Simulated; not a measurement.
# Sb6Tb8, PBE: a self-consistent calculation at fixed positions

Program: an electronic-structure code (development build), plane waves with its own PAW datasets. The cell matches entry 2310912 of the Crystallography Open Database, at 1.024 times its volume per atom.

## Input

Lengths are in Å, energies in eV and positions fractional. Keys for the starting density, mixing and convergence are left out.

```yaml
crystal:
  lattice:
    - [-4.615842, 4.615842, 4.615842]
    - [4.615842, -4.615842, 4.615842]
    - [4.615842, 4.615842, -4.615842]
  atoms:
    - { symbol: Sb, position: [0.25, 0.625, 0.375] }
    - { symbol: Sb, position: [0.375, 0.25, 0.625] }
    - { symbol: Sb, position: [0.75, 0.875, 0.125] }
    - { symbol: Sb, position: [0.125, 0.75, 0.875] }
    - { symbol: Sb, position: [0.625, 0.375, 0.25] }
    - { symbol: Sb, position: [0.875, 0.125, 0.75] }
    - { symbol: Tb, position: [0.148, 0.148, 0.148] }
    - { symbol: Tb, position: [0.852, 0.5, 0.0] }
    - { symbol: Tb, position: [0.5, 0.0, 0.352] }
    - { symbol: Tb, position: [0.0, 0.852, 0.5] }
    - { symbol: Tb, position: [0.352, 0.5, 0.0] }
    - { symbol: Tb, position: [0.648, 0.648, 0.648] }
    - { symbol: Tb, position: [0.0, 0.352, 0.5] }
    - { symbol: Tb, position: [0.5, 0.0, 0.852] }
kpoints:
  mp_grid: { grid: [3, 3, 3], shift: [0.5, 0.5, 0.5] }
magnetization:
  spin_polarized: false
scf:
  occupations: { method: gaussian, width: 0.0194 }
  lower_state_search: "off"
hamiltonian:
  pseudopotentials: { kind: paw }
  xc: pbe
basis:
  ecutwfc: 420
```

## Result

- Free energy: -118428.5409 eV per cell, -8459.1815 eV per atom (its zero depends on the PAW datasets)
- Energy extrapolated to zero smearing: -118428.5180 eV per cell
- Valence electrons: 242
- k-points at the start of the run: 4
- Spin: not polarised

Electrons near each atom are the smooth valence density's integral over a sphere (radii in Å: Sb 1.40, Tb 1.40). The spheres may overlap, only waves up to 11 Å⁻¹ are summed, and the values aren't ionic charges.

| Atom | Electrons |
|---|---|
| Sb 1 | 13.30 |
| Sb 2 | 13.30 |
| Sb 3 | 13.30 |
| Sb 4 | 13.30 |
| Sb 5 | 13.30 |
| Sb 6 | 13.30 |
| Tb 7 | 16.88 |
| Tb 8 | 16.88 |
| Tb 9 | 16.88 |
| Tb 10 | 16.88 |
| Tb 11 | 16.88 |
| Tb 12 | 16.88 |
| Tb 13 | 16.88 |
| Tb 14 | 16.88 |

Long-wave Fourier components of the smooth valence density, as its integral over the cell times exp(-iG·r), in electrons:

| h k l | d, Å | Re | Im |
|---|---|---|---|
| 0 1 1 | 3.769 | -13.6 | 4.00 |
| 0 1 -2 | 3.769 | -13.6 | 4.00 |
| 0 2 -1 | 3.769 | 13.6 | 4.00 |
| 1 0 1 | 3.769 | -13.6 | 4.00 |
| 1 0 -2 | 3.769 | 13.6 | -4.00 |
| 1 1 0 | 3.769 | -13.6 | 4.00 |
| 1 1 -2 | 3.769 | 13.6 | -4.00 |
| 1 -2 0 | 3.769 | -13.6 | 4.00 |
| 1 -2 1 | 3.769 | 13.6 | -4.00 |
| 2 0 -1 | 3.769 | -13.6 | -4.00 |
| 2 -1 0 | 3.769 | 13.6 | 4.00 |
| 2 -1 -1 | 3.769 | 13.6 | 4.00 |
| 0 0 2 | 3.264 | 16.4 | 0.00 |
| 0 2 0 | 3.264 | 16.4 | 0.00 |

This state isn't known to be the ground state.
